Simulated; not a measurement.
# Ce4Au4, PBE +U: a self-consistent calculation at fixed positions

Program: an electronic-structure code (development build), plane waves with its own PAW datasets. The cell is a crystal's, with a point defect. It was generated, and needn't be a real material.

## Input

Lengths are in Å, energies in eV and positions fractional. Keys for the starting density, mixing and convergence are left out.

```yaml
crystal:
  lattice:
    - [3.620474, 3.51585, -3.731368]
    - [-3.796118, 3.789979, 3.829854]
    - [3.612965, -0.038579, 3.68528]
  symmetry: { detect: false, time_reversal: true }
  atoms:
    - { symbol: Ce, position: [0.254593, 0.258112, 0.496561], spin: 1.0 }
    - { symbol: Ce, position: [0.73697, 0.753762, 0.490059], spin: 1.0 }
    - { symbol: Ce, position: [0.494651, 0.993738, 0.011404], spin: 1.0 }
    - { symbol: Au, position: [0.002329, 0.497771, 0.998658] }
    - { symbol: Ce, position: [0.998923, 0.998545, 0.989811], spin: 1.0 }
    - { symbol: Au, position: [0.491347, 0.508628, 0.995577] }
    - { symbol: Au, position: [0.747019, 0.252721, 0.486209] }
    - { symbol: Au, position: [0.231275, 0.75063, 0.492059] }
kpoints:
  mp_grid: { grid: [3, 3, 4], shift: [0.5, 0.5, 0.0] }
magnetization:
  spin_polarized: true
scf:
  occupations: { method: fermi_dirac }
  lower_state_search: standard
hamiltonian:
  pseudopotentials: { kind: paw }
  xc: pbe
  hubbard:
    projectors: all-electron-ortho-atomic
    sites: [{ species: Ce, l: f, u_eff: 6.34 }]
basis:
  ecutwfc: 420
```

## Result

- Free energy: -78899.5690 eV per cell, -9862.4461 eV per atom (its zero depends on the PAW datasets)
- Energy extrapolated to zero smearing: -78899.4570 eV per cell
- Valence electrons: 124
- k-points at the start of the run: 19
- Spin: collinear
- Total spin moment of the cell: about 5.1 μB

Electrons near each atom are the smooth valence density's integral over a sphere (radii in Å: Ce 1.40, Au 1.40). The spheres may overlap, only waves up to 11 Å⁻¹ are summed, and the values aren't ionic charges. The spin moments are the program's own, from other spheres that don't overlap.

| Atom | Electrons | Spin moment, μB |
|---|---|---|
| Ce 1 | 9.40 | 1.09 |
| Ce 2 | 9.42 | 1.09 |
| Ce 3 | 9.42 | 1.08 |
| Au 4 | 17.69 | 0.00 |
| Ce 5 | 9.59 | 1.20 |
| Au 6 | 17.82 | 0.01 |
| Au 7 | 17.82 | 0.01 |
| Au 8 | 17.82 | 0.01 |

Long-wave Fourier components of the smooth valence density, as its integral over the cell times exp(-iG·r), in electrons:

| h k l | d, Å | Re | Im |
|---|---|---|---|
| 0 1 0 | 6.160 | -15.5 | 1.14 |
| 1 0 0 | 5.864 | 0.69 | -1.29 |
| 1 -1 0 | 5.289 | -15.2 | 0.79 |
| 0 0 1 | 5.159 | 0.16 | -2.38 |
| 0 1 -1 | 3.958 | -14.6 | 1.43 |
| 0 1 1 | 3.953 | -15.1 | 0.30 |
| 1 0 -1 | 3.920 | -1.40 | -1.79 |
| 1 0 1 | 3.829 | 0.18 | -0.57 |
| 1 -1 -1 | 3.731 | 15.1 | 0.82 |
| 1 -1 1 | 3.657 | 14.8 | 5.69 |
| 1 1 0 | 3.649 | 15.1 | 1.35 |
| 1 -2 0 | 3.242 | -0.34 | -2.45 |
| 2 -1 0 | 3.111 | -17.5 | -1.68 |
| 0 2 0 | 3.080 | 0.13 | 0.73 |

This state isn't known to be the ground state. An open f shell has many self-consistent states, and a run often ends in a higher one.
